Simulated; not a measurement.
# Er2P2O8, PBE: a self-consistent calculation at fixed positions

Program: an electronic-structure code (development build), plane waves with its own PAW datasets. The cell is disordered. It was generated, and needn't be a real material.

## Input

Lengths are in Å, energies in eV and positions fractional. Keys for the starting density, mixing and convergence are left out.

```yaml
crystal:
  lattice:
    - [5.618276, -0.117477, -1.07753]
    - [0.321655, 5.095882, 0.593111]
    - [-0.254742, 0.109499, 5.547445]
  atoms:
    - { symbol: Er, position: [0.144343, 0.245452, 0.920819] }
    - { symbol: Er, position: [0.945354, 0.847154, 0.456867] }
    - { symbol: P, position: [0.407334, 0.578748, 0.455577] }
    - { symbol: P, position: [0.693037, 0.559664, 0.842875] }
    - { symbol: O, position: [0.338961, 0.691071, 0.049299] }
    - { symbol: O, position: [0.629218, 0.892706, 0.003551] }
    - { symbol: O, position: [0.474607, 0.929311, 0.253059] }
    - { symbol: O, position: [0.844074, 0.431244, 0.224717] }
    - { symbol: O, position: [0.750191, 0.382281, 0.524107] }
    - { symbol: O, position: [0.617172, 0.207363, 0.117568] }
    - { symbol: O, position: [0.144911, 0.304733, 0.39327] }
    - { symbol: O, position: [0.599741, 0.148294, 0.715793] }
kpoints:
  mp_grid: { grid: [3, 4, 4], shift: [0.0, 0.0, 0.0] }
magnetization:
  spin_polarized: false
scf:
  occupations: { method: fermi_dirac }
  lower_state_search: "off"
hamiltonian:
  pseudopotentials: { kind: paw }
  xc: pbe
basis:
  ecutwfc: 420
```

## Result

- Free energy: -30201.7026 eV per cell, -2516.8086 eV per atom (its zero depends on the PAW datasets)
- Energy extrapolated to zero smearing: -30201.0582 eV per cell
- Valence electrons: 102
- k-points at the start of the run: 26
- Spin: not polarised

Electrons near each atom are the smooth valence density's integral over a sphere (radii in Å: Er 1.40, P 1.39, O 0.95). The spheres may overlap, only waves up to 11 Å⁻¹ are summed, and the values aren't ionic charges.

| Atom | Electrons |
|---|---|
| Er 1 | 19.82 |
| Er 2 | 19.86 |
| P 3 | 4.43 |
| P 4 | 4.46 |
| O 5 | 5.42 |
| O 6 | 5.42 |
| O 7 | 5.44 |
| O 8 | 5.44 |
| O 9 | 5.47 |
| O 10 | 5.42 |
| O 11 | 5.48 |
| O 12 | 5.35 |

Long-wave Fourier components of the smooth valence density, as its integral over the cell times exp(-iG·r), in electrons:

| h k l | d, Å | Re | Im |
|---|---|---|---|
| 1 0 0 | 5.556 | 11.0 | 3.84 |
| 0 0 1 | 5.347 | 1.55 | -7.56 |
| 0 1 0 | 5.088 | 5.95 | -10.2 |
| 1 0 -1 | 4.414 | -18.1 | -14.6 |
| 0 1 1 | 3.975 | 9.50 | -18.0 |
| 1 1 0 | 3.854 | -10.2 | -0.58 |
| 1 -1 0 | 3.659 | 7.46 | 4.59 |
| 1 -1 -1 | 3.464 | -3.65 | 11.9 |
| 1 0 1 | 3.463 | -10.0 | -13.4 |
| 0 1 -1 | 3.452 | -11.9 | -15.2 |
| 1 1 -1 | 3.218 | -15.1 | -15.8 |
| 1 1 1 | 3.043 | -12.7 | -19.6 |
| 2 0 0 | 2.778 | 3.57 | -11.4 |
| 2 0 -1 | 2.748 | -25.8 | -14.7 |

This state isn't known to be the ground state.
